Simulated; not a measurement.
# Si2Cu2Lu2, a composed functional: a self-consistent calculation at fixed positions

Program: an electronic-structure code (development build), plane waves with its own PAW datasets. The cell is strained, with displaced atoms. It was generated, and needn't be a real material.

## Input

Lengths are in Å, energies in eV and positions fractional. Keys for the starting density, mixing and convergence are left out.

```yaml
crystal:
  lattice:
    - [2.112744, 3.558306, -0.024162]
    - [-2.059726, 3.527696, 0.001789]
    - [-0.044237, -0.022018, 6.976962]
  atoms:
    - { symbol: Si, position: [0.324993, 0.335159, 0.757098] }
    - { symbol: Si, position: [0.646373, 0.674521, 0.240593] }
    - { symbol: Cu, position: [0.310186, 0.333495, 0.255121] }
    - { symbol: Cu, position: [0.679852, 0.662706, 0.758239] }
    - { symbol: Lu, position: [0.014268, 0.999379, 0.003174] }
    - { symbol: Lu, position: [0.989809, 0.017, 0.503442] }
kpoints:
  mp_grid: { grid: [3, 3, 2], shift: [0, 0, 0] }
magnetization:
  spin_polarized: false
scf:
  occupations: { method: fermi_dirac }
hamiltonian:
  pseudopotentials: { kind: paw }
  xc: { exchange: pbe, correlation: pbe, exx: { coeff: 0.226 } }
basis:
  ecutwfc: 420
```

## Result

The hybrid ran on the mesh above. Its free energy and density were then corrected to a 5×5×3 mesh, by adding the change that a PBE run showed between the two meshes.

- Free energy: -43985.6416 eV per cell, -7330.9403 eV per atom (its zero depends on the PAW datasets)
- Valence electrons: 96
- k-points at the start of the run: 10
- Spin: not polarised

Electrons near each atom are the smooth valence density's integral over a sphere (radii in Å: Si 1.40, Cu 1.40, Lu 1.40). The spheres may overlap, only waves up to 11 Å⁻¹ are summed, and the values aren't ionic charges.

| Atom | Electrons |
|---|---|
| Si 1 | 3.55 |
| Si 2 | 3.55 |
| Cu 3 | 18.90 |
| Cu 4 | 18.90 |
| Lu 5 | 22.91 |
| Lu 6 | 22.84 |

Long-wave Fourier components of the smooth valence density, as the integral over the cell of the density times exp(-iG·r), in electrons:

| h k l | d, Å | Re | Im |
|---|---|---|---|
| 0 0 1 | 6.976 | 0.70 | 0.02 |
| 1 0 0 | 3.618 | 23.4 | -1.06 |
| 0 1 0 | 3.572 | 19.9 | -2.08 |
| 1 1 0 | 3.543 | 17.5 | -3.32 |
| 0 0 2 | 3.488 | 3.02 | 1.00 |
| 1 0 -1 | 3.231 | 25.2 | -0.96 |
| 1 0 1 | 3.194 | -25.6 | -2.18 |
| 0 1 1 | 3.189 | -23.5 | 2.73 |
| 0 1 -1 | 3.170 | 23.3 | 3.41 |
| 1 1 -1 | 3.167 | -22.2 | -2.76 |
| 1 1 1 | 3.151 | 21.7 | -0.87 |
| 1 0 -2 | 2.529 | 42.1 | 2.18 |
| 0 1 2 | 2.505 | 44.0 | -3.77 |
| 1 0 2 | 2.494 | 40.9 | -2.08 |

This state isn't known to be the ground state.
